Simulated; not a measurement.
# PCu2, r2SCANh: a self-consistent calculation at fixed positions

Program: an electronic-structure code (development build), plane waves with its own PAW datasets. The cell is a known structure type with other elements put in, at an estimated volume. It was generated, and needn't be a real material.

## Input

Lengths are in Å, energies in eV and positions fractional. Keys for the starting density, mixing and convergence are left out.

```yaml
crystal:
  lattice:
    - [2.83682655, 0.0, 0.0]
    - [-1.41841377, 2.45676789, 0.0]
    - [0.0, 0.0, 5.42779513]
  atoms:
    - { symbol: P, position: [0.0, 0.0, 0.0] }
    - { symbol: Cu, position: [0.6667, 0.3333, 0.306], spin: 1.0 }
    - { symbol: Cu, position: [0.3333, 0.6667, 0.694], spin: 1.0 }
kpoints:
  mp_grid: { grid: [4, 4, 2], shift: [0, 0, 0] }
magnetization:
  spin_polarized: true
scf:
  occupations: { method: gaussian, width: 0.2701 }
hamiltonian:
  pseudopotentials: { kind: paw }
  xc: r2scanh
basis:
  ecutwfc: 500
```

## Result

The hybrid ran on the mesh above. Its free energy and density were then corrected to a 7×7×4 mesh, by adding the change that an r2SCAN run showed between the two meshes.

- Free energy: -14018.8822 eV per cell, -4672.9607 eV per atom (its zero depends on the PAW datasets)
- Valence electrons: 43
- k-points at the start of the run: 14
- Spin: collinear
- Total spin moment of the cell: about 0.1 μB

Electrons near each atom are the smooth valence density's integral over a sphere (radii in Å: P 1.39, Cu 1.40). The spheres may overlap, only waves up to 11 Å⁻¹ are summed, and the values aren't ionic charges. The spin moments are the program's own, from other spheres that don't overlap.

| Atom | Electrons | Spin moment, μB |
|---|---|---|
| P 1 | 4.85 | 0.04 |
| Cu 2 | 18.81 | 0.02 |
| Cu 3 | 18.81 | 0.02 |

Long-wave Fourier components of the smooth valence density, as its integral over the cell times exp(-iG·r), in electrons:

| h k l | d, Å | Re | Im |
|---|---|---|---|
| 0 0 1 | 5.428 | -8.32 | 0.00 |
| 0 0 2 | 2.714 | -19.8 | 0.00 |
| 0 1 0 | 2.457 | -12.1 | 0.00 |
| 1 0 0 | 2.457 | -12.1 | 0.00 |
| 1 -1 0 | 2.457 | -12.1 | 0.00 |
| 0 1 1 | 2.238 | -15.3 | 0.00 |
| 0 1 -1 | 2.238 | 25.0 | 0.00 |
| 1 0 1 | 2.238 | 25.0 | 0.00 |
| 1 0 -1 | 2.238 | -15.3 | 0.00 |
| 1 -1 1 | 2.238 | -15.2 | 0.00 |
| 1 -1 -1 | 2.238 | 25.0 | 0.00 |
| 0 1 2 | 1.821 | 19.9 | 0.00 |
| 0 1 -2 | 1.821 | -3.66 | 0.00 |
| 1 0 2 | 1.821 | -3.66 | 0.00 |

This state isn't known to be the ground state.
